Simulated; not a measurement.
# Gd2Mo2C3, PBE: a self-consistent calculation at fixed positions

Program: an electronic-structure code (development build), plane waves with its own PAW datasets. The cell is a slab in vacuum. It was generated, and needn't be a real material.

## Input

Lengths are in Å, energies in eV and positions fractional. Keys for the starting density, mixing and convergence are left out.

```yaml
crystal:
  lattice:
    - [5.993822, 0.0, 0.0]
    - [3.048038, 5.939628, 0.0]
    - [0.0, 0.0, 14.027846]
  atoms:
    - { symbol: Gd, position: [0.448053, 0.283764, 0.085091] }
    - { symbol: Gd, position: [0.337288, 0.900352, 0.035118] }
    - { symbol: Mo, position: [0.920684, 0.39057, 0.045912] }
    - { symbol: Mo, position: [0.869341, 0.797655, 0.105301] }
    - { symbol: C, position: [0.495089, 0.942769, 0.18585] }
    - { symbol: C, position: [0.987403, 0.463853, 0.168325] }
    - { symbol: C, position: [0.884282, 0.105423, 0.074534] }
kpoints:
  mp_grid: { grid: [4, 3, 1], shift: [0.0, 0.0, 0.0] }
magnetization:
  spin_polarized: false
scf:
  occupations: { method: fermi_dirac }
  lower_state_search: "off"
hamiltonian:
  pseudopotentials: { kind: paw }
  xc: pbe
basis:
  ecutwfc: 420
```

## Result

- Free energy: -29304.7958 eV per cell, -4186.3994 eV per atom (its zero depends on the PAW datasets)
- Energy extrapolated to zero smearing: -29304.0004 eV per cell
- Valence electrons: 76
- k-points at the start of the run: 7
- Spin: not polarised

Electrons near each atom are the smooth valence density's integral over a sphere (radii in Å: Gd 1.40, Mo 1.40, C 1.06). The spheres may overlap, only waves up to 11 Å⁻¹ are summed, and the values aren't ionic charges.

| Atom | Electrons |
|---|---|
| Gd 1 | 15.97 |
| Gd 2 | 15.96 |
| Mo 3 | 13.00 |
| Mo 4 | 12.57 |
| C 5 | 3.30 |
| C 6 | 3.65 |
| C 7 | 3.73 |

Long-wave Fourier components of the smooth valence density, as its integral over the cell times exp(-iG·r), in electrons:

| h k l | d, Å | Re | Im |
|---|---|---|---|
| 0 0 1 | 14.028 | 62.5 | -33.8 |
| 0 0 2 | 7.014 | 33.1 | -48.3 |
| 0 1 0 | 5.940 | 6.29 | -3.96 |
| 0 1 1 | 5.470 | 3.99 | -6.19 |
| 0 1 -1 | 5.470 | 6.73 | -2.19 |
| 1 1 0 | 5.370 | -13.7 | -2.89 |
| 1 0 0 | 5.333 | -1.09 | -0.89 |
| 1 1 1 | 5.015 | -3.72 | 4.65 |
| 1 1 -1 | 5.015 | -13.5 | -14.0 |
| 1 0 1 | 4.985 | 1.53 | -2.01 |
| 1 0 -1 | 4.985 | -3.58 | -2.42 |
| 0 0 3 | 4.676 | 7.64 | -42.7 |
| 0 1 2 | 4.533 | -0.04 | -6.39 |
| 0 1 -2 | 4.533 | 7.44 | -1.44 |

This state isn't known to be the ground state.
